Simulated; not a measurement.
# O2S2La2Cu2, PBE with spin-orbit coupling: a self-consistent calculation at fixed positions

Program: an electronic-structure code (development build), plane waves with its own PAW datasets. The cell matches entry 1532334 of the Crystallography Open Database, at 1.010 times its volume per atom.

## Input

Lengths are in Å, energies in eV and positions fractional. Keys for the starting density, mixing and convergence are left out.

```yaml
crystal:
  lattice:
    - [4.009959, 0.0, 0.0]
    - [0.0, 4.009959, 0.0]
    - [0.0, 0.0, 8.546649]
  atoms:
    - { symbol: O, position: [0.25, 0.75, 0.0] }
    - { symbol: O, position: [0.75, 0.25, 0.0] }
    - { symbol: S, position: [0.25, 0.25, 0.661] }
    - { symbol: S, position: [0.75, 0.75, 0.339] }
    - { symbol: La, position: [0.25, 0.25, 0.1478] }
    - { symbol: La, position: [0.75, 0.75, 0.8522] }
    - { symbol: Cu, position: [0.25, 0.75, 0.5], spin: 1, spin_axis: [0.0, 0.0, 1.0] }
    - { symbol: Cu, position: [0.75, 0.25, 0.5], spin: 1, spin_axis: [0.0, 0.0, 1.0] }
kpoints:
  mp_grid: { grid: [5, 5, 2], shift: [0.5, 0.5, 0.5] }
magnetization:
  noncollinear: true
  spin_orbit: true
scf:
  occupations: { method: fermi_dirac }
hamiltonian:
  pseudopotentials: { kind: paw_fr }
  xc: pbe
basis:
  ecutwfc: 420
```

## Result

- Free energy: -28712.3105 eV per cell, -3589.0388 eV per atom (its zero depends on the PAW datasets)
- Energy extrapolated to zero smearing: -28712.3105 eV per cell
- Valence electrons: 84
- k-points at the start of the run: 6
- Spin: spinor wavefunctions, with every site's spin moment under 0.01 μB

Electrons near each atom are the smooth valence density's integral over a sphere (radii in Å: O 0.95, S 1.32, La 1.40, Cu 1.40). The spheres may overlap, only waves up to 11 Å⁻¹ are summed, and the values aren't ionic charges.

| Atom | Electrons |
|---|---|
| O 1 | 5.72 |
| O 2 | 5.72 |
| S 3 | 5.42 |
| S 4 | 5.42 |
| La 5 | 8.30 |
| La 6 | 8.30 |
| Cu 7 | 18.51 |
| Cu 8 | 18.51 |

Long-wave Fourier components of the smooth valence density, as its integral over the cell times exp(-iG·r), in electrons:

| h k l | d, Å | Re | Im |
|---|---|---|---|
| 0 0 1 | 8.547 | -19.3 | 0.00 |
| 0 0 2 | 4.273 | 36.5 | 0.00 |
| 0 1 1 | 3.630 | -2.63 | 0.00 |
| 0 1 -1 | 3.630 | 2.63 | 0.00 |
| 1 0 1 | 3.630 | -2.63 | 0.00 |
| 1 0 -1 | 3.630 | 2.63 | 0.00 |
| 0 1 2 | 2.924 | -11.9 | 0.00 |
| 0 1 -2 | 2.924 | 11.9 | 0.00 |
| 1 0 2 | 2.924 | -11.9 | 0.00 |
| 1 0 -2 | 2.924 | 11.9 | 0.00 |
| 0 0 3 | 2.849 | -21.8 | 0.00 |
| 1 1 0 | 2.836 | 25.1 | 0.00 |
| 1 -1 0 | 2.836 | -25.1 | 0.00 |
| 1 1 1 | 2.691 | -20.9 | 0.00 |

This state isn't known to be the ground state.
